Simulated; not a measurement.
# Zn4P6I2, r2SCAN: a self-consistent calculation at fixed positions

Program: an electronic-structure code (development build), plane waves with its own PAW datasets. The cell is a known structure type with other elements put in, then strained and with its atoms displaced. It was generated, and needn't be a real material.

## Input

Lengths are in Å, energies in eV and positions fractional. Keys for the starting density, mixing and convergence are left out.

```yaml
crystal:
  lattice:
    - [3.938873, 4.408535, 0.125394]
    - [3.769497, -4.258956, 0.058811]
    - [1.030809, -0.029618, -6.962289]
  atoms:
    - { symbol: Zn, position: [0.149963, 0.862867, 0.001676] }
    - { symbol: Zn, position: [0.861253, 0.110181, 0.498492] }
    - { symbol: Zn, position: [0.634241, 0.349684, 0.922755] }
    - { symbol: Zn, position: [0.354466, 0.643285, 0.42144] }
    - { symbol: P, position: [0.215599, 0.09716, 0.645302] }
    - { symbol: P, position: [0.103529, 0.204347, 0.167457] }
    - { symbol: P, position: [0.999338, 0.43679, 0.956925] }
    - { symbol: P, position: [0.42363, 0.019843, 0.456485] }
    - { symbol: P, position: [0.458994, 0.328386, 0.271941] }
    - { symbol: P, position: [0.348865, 0.442276, 0.748188] }
    - { symbol: I, position: [0.566905, 0.884502, 0.953956] }
    - { symbol: I, position: [0.857669, 0.626035, 0.451454] }
kpoints:
  mp_grid: { grid: [3, 3, 3], shift: [0.0, 0.0, 0.0] }
magnetization:
  spin_polarized: false
scf:
  occupations: { method: tetrahedron }
  lower_state_search: "off"
hamiltonian:
  pseudopotentials: { kind: paw }
  xc: r2scan
basis:
  ecutwfc: 500
```

## Result

- Free energy: -32913.9357 eV per cell, -2742.8280 eV per atom (its zero depends on the PAW datasets)
- Valence electrons: 112
- k-points at the start of the run: 14
- Spin: not polarised

Electrons near each atom are the smooth valence density's integral over a sphere (radii in Å: Zn 1.40, P 1.39, I 1.40). The spheres may overlap, only waves up to 11 Å⁻¹ are summed, and the values aren't ionic charges.

| Atom | Electrons |
|---|---|
| Zn 1 | 11.34 |
| Zn 2 | 11.16 |
| Zn 3 | 11.61 |
| Zn 4 | 11.55 |
| P 5 | 5.22 |
| P 6 | 4.83 |
| P 7 | 4.82 |
| P 8 | 5.49 |
| P 9 | 4.89 |
| P 10 | 4.68 |
| I 11 | 15.26 |
| I 12 | 15.14 |

Long-wave Fourier components of the smooth valence density, as its integral over the cell times exp(-iG·r), in electrons:

| h k l | d, Å | Re | Im |
|---|---|---|---|
| 0 0 1 | 6.984 | -0.98 | -0.81 |
| 1 0 0 | 5.852 | -6.18 | 4.47 |
| 0 1 0 | 5.621 | 2.11 | 8.57 |
| 1 0 1 | 4.686 | -17.0 | -9.51 |
| 0 1 1 | 4.609 | 15.9 | 2.40 |
| 1 -1 0 | 4.331 | -6.48 | -2.28 |
| 1 0 -1 | 4.309 | -9.86 | 0.82 |
| 0 1 -1 | 4.181 | 5.37 | -5.19 |
| 1 1 0 | 3.824 | 8.30 | -4.71 |
| 1 -1 -1 | 3.704 | -9.39 | -6.91 |
| 1 -1 1 | 3.658 | -7.79 | -10.3 |
| 1 1 1 | 3.543 | 0.77 | -3.87 |
| 0 0 2 | 3.492 | 44.8 | 26.4 |
| 1 1 -1 | 3.192 | 0.49 | -3.85 |

This state isn't known to be the ground state.
